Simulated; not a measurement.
# NdS2Rb, PBE: a self-consistent calculation at fixed positions

Program: an electronic-structure code (development build), plane waves with its own PAW datasets. The cell matches entry 4030793 of the Crystallography Open Database, at 1.046 times its volume per atom.

## Input

Lengths are in Å, energies in eV and positions fractional. Keys for the starting density, mixing and convergence are left out.

```yaml
crystal:
  lattice:
    - [2.1287, 3.687017, 0.0]
    - [-2.1287, 3.687017, 0.0]
    - [-2.1287, 1.229002, 7.746693]
  atoms:
    - { symbol: Nd, position: [0.5, 0.0, 0.5] }
    - { symbol: S, position: [0.2327, 0.5346, 0.6981] }
    - { symbol: S, position: [0.7673, 0.4654, 0.3019] }
    - { symbol: Rb, position: [0.0, 0.0, 0.0] }
kpoints:
  mp_grid: { grid: [5, 5, 3], shift: [0.0, 0.5, 0.5] }
magnetization:
  spin_polarized: false
scf:
  occupations: { method: fermi_dirac }
  lower_state_search: "off"
hamiltonian:
  pseudopotentials: { kind: paw }
  xc: pbe
basis:
  ecutwfc: 420
```

## Result

- Free energy: -12408.0528 eV per cell, -3102.0132 eV per atom (its zero depends on the PAW datasets)
- Energy extrapolated to zero smearing: -12407.7262 eV per cell
- Valence electrons: 35
- k-points at the start of the run: 24
- Spin: not polarised

Electrons near each atom are the smooth valence density's integral over a sphere (radii in Å: Nd 1.40, S 1.32, Rb 1.40). The spheres may overlap, only waves up to 11 Å⁻¹ are summed, and the values aren't ionic charges.

| Atom | Electrons |
|---|---|
| Nd 1 | 11.43 |
| S 2 | 5.32 |
| S 3 | 5.32 |
| Rb 4 | 7.47 |

Long-wave Fourier components of the smooth valence density, as its integral over the cell times exp(-iG·r), in electrons:

| h k l | d, Å | Re | Im |
|---|---|---|---|
| 0 0 1 | 7.747 | -7.89 | 0.00 |
| 0 0 2 | 3.873 | 7.83 | 0.00 |
| 1 0 0 | 3.642 | -2.04 | 0.00 |
| 0 1 1 | 3.642 | -2.04 | 0.00 |
| 1 1 0 | 3.642 | -2.04 | 0.00 |
| 1 0 -1 | 3.514 | 6.10 | 0.00 |
| 0 1 0 | 3.514 | 6.10 | 0.00 |
| 1 1 1 | 3.514 | 6.10 | 0.00 |
| 0 1 2 | 3.113 | 16.4 | 0.00 |
| 1 0 1 | 3.113 | 16.4 | 0.00 |
| 1 1 -1 | 3.113 | 16.4 | 0.00 |
| 0 1 -1 | 2.889 | 0.30 | 0.00 |
| 1 0 -2 | 2.889 | 0.30 | 0.00 |
| 1 1 2 | 2.889 | 0.30 | 0.00 |

This state isn't known to be the ground state.
